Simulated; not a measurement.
# Be2As, r2SCAN: a self-consistent calculation at fixed positions

Program: an electronic-structure code (development build), plane waves with its own PAW datasets. The cell is a known structure type with other elements put in, then strained and with its atoms displaced. It was generated, and needn't be a real material.

## Input

Lengths are in Å, energies in eV and positions fractional. Keys for the starting density, mixing and convergence are left out.

```yaml
crystal:
  lattice:
    - [0.007477, 2.557063, 2.598693]
    - [2.662145, -0.042405, 2.648574]
    - [2.600975, 2.545775, 0.018765]
  atoms:
    - { symbol: Be, position: [0.285391, 0.213718, 0.249721] }
    - { symbol: Be, position: [0.757441, 0.753858, 0.739679] }
    - { symbol: As, position: [0.002195, 0.029382, 0.048515] }
kpoints:
  mp_grid: { grid: [6, 6, 6], shift: [0.5, 0.0, 0.0] }
magnetization:
  spin_polarized: false
scf:
  occupations: { method: gaussian, width: 0.1507 }
  lower_state_search: "off"
hamiltonian:
  pseudopotentials: { kind: paw }
  xc: r2scan
basis:
  ecutwfc: 500
```

## Result

- Free energy: -5049.4750 eV per cell, -1683.1583 eV per atom (its zero depends on the PAW datasets)
- Energy extrapolated to zero smearing: -5049.4664 eV per cell
- Valence electrons: 19
- k-points at the start of the run: 108
- Spin: not polarised

Electrons near each atom are the smooth valence density's integral over a sphere (radii in Å: Be 1.31, As 1.40). The spheres may overlap, only waves up to 11 Å⁻¹ are summed, and the values aren't ionic charges.

| Atom | Electrons |
|---|---|
| Be 1 | 2.36 |
| Be 2 | 2.29 |
| As 3 | 14.78 |

Long-wave Fourier components of the smooth valence density, as its integral over the cell times exp(-iG·r), in electrons:

| h k l | d, Å | Re | Im |
|---|---|---|---|
| 0 1 0 | 3.066 | 10.2 | -1.89 |
| 1 1 1 | 3.000 | 8.81 | -4.90 |
| 1 0 0 | 2.990 | 9.97 | -0.12 |
| 0 0 1 | 2.973 | 9.53 | -3.05 |
| 0 1 1 | 2.627 | 7.38 | -4.50 |
| 1 1 0 | 2.613 | 8.27 | -1.80 |
| 1 0 1 | 2.572 | 7.93 | -2.80 |
| 1 2 1 | 1.877 | 5.15 | -4.20 |
| 1 -1 0 | 1.857 | 6.47 | 1.11 |
| 0 1 -1 | 1.844 | 6.43 | 0.78 |
| 1 0 -1 | 1.829 | 6.13 | 1.85 |
| 2 1 1 | 1.823 | 5.51 | -3.14 |
| 1 1 2 | 1.819 | 4.37 | -4.61 |
| 0 2 1 | 1.603 | 4.27 | -3.48 |

This state isn't known to be the ground state.
